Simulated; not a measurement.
# OsO3Ba, r2SCAN with spin-orbit coupling: a self-consistent calculation at fixed positions

Program: an electronic-structure code (development build), plane waves with its own PAW datasets. The cell is a known structure type with other elements put in, at an estimated volume. It was generated, and needn't be a real material.

## Input

Lengths are in Å, energies in eV and positions fractional. Keys for the starting density, mixing and convergence are left out.

```yaml
crystal:
  lattice:
    - [4.107685, 0.0, 0.0]
    - [0.0, 4.107685, 0.0]
    - [0.0, 0.0, 4.107685]
  atoms:
    - { symbol: Os, position: [0.5, 0.5, 0.5] }
    - { symbol: O, position: [0.5, 0.5, 0.0] }
    - { symbol: O, position: [0.0, 0.5, 0.5] }
    - { symbol: O, position: [0.5, 0.0, 0.5] }
    - { symbol: Ba, position: [0.0, 0.0, 0.0] }
kpoints:
  mp_grid: { grid: [5, 5, 5], shift: [0.0, 0.0, 0.0] }
magnetization:
  noncollinear: true
  spin_orbit: true
scf:
  occupations: { method: fermi_dirac }
hamiltonian:
  pseudopotentials: { kind: paw_fr }
  xc: r2scan
basis:
  ecutwfc: 500
```

## Result

- Free energy: -19031.2932 eV per cell, -3806.2586 eV per atom (its zero depends on the PAW datasets)
- Energy extrapolated to zero smearing: -19031.2345 eV per cell
- Valence electrons: 44
- k-points at the start of the run: 10
- Spin: spinor wavefunctions, with every site's spin moment under 0.01 μB

Electrons near each atom are the smooth valence density's integral over a sphere (radii in Å: Os 1.40, O 0.95, Ba 1.40). The spheres may overlap, only waves up to 11 Å⁻¹ are summed, and the values aren't ionic charges.

| Atom | Electrons |
|---|---|
| Os 1 | 14.96 |
| O 2 | 5.72 |
| O 3 | 5.72 |
| O 4 | 5.72 |
| Ba 5 | 7.38 |

Long-wave Fourier components of the smooth valence density, as its integral over the cell times exp(-iG·r), in electrons:

| h k l | d, Å | Re | Im |
|---|---|---|---|
| 0 0 1 | 4.108 | -11.2 | 0.00 |
| 0 1 0 | 4.108 | -11.2 | 0.00 |
| 1 0 0 | 4.108 | -11.2 | 0.00 |
| 0 1 1 | 2.905 | 7.41 | 0.00 |
| 0 1 -1 | 2.905 | 7.41 | 0.00 |
| 1 0 1 | 2.905 | 7.41 | 0.00 |
| 1 0 -1 | 2.905 | 7.41 | 0.00 |
| 1 1 0 | 2.905 | 7.41 | 0.00 |
| 1 -1 0 | 2.905 | 7.41 | 0.00 |
| 1 1 1 | 2.372 | 6.30 | 0.00 |
| 1 1 -1 | 2.372 | 6.30 | 0.00 |
| 1 -1 1 | 2.372 | 6.30 | 0.00 |
| 1 -1 -1 | 2.372 | 6.30 | 0.00 |
| 0 0 2 | 2.054 | 15.8 | 0.00 |

A later search on this cell and these settings reached a state 17 meV per atom lower, so the state above isn't the ground state.
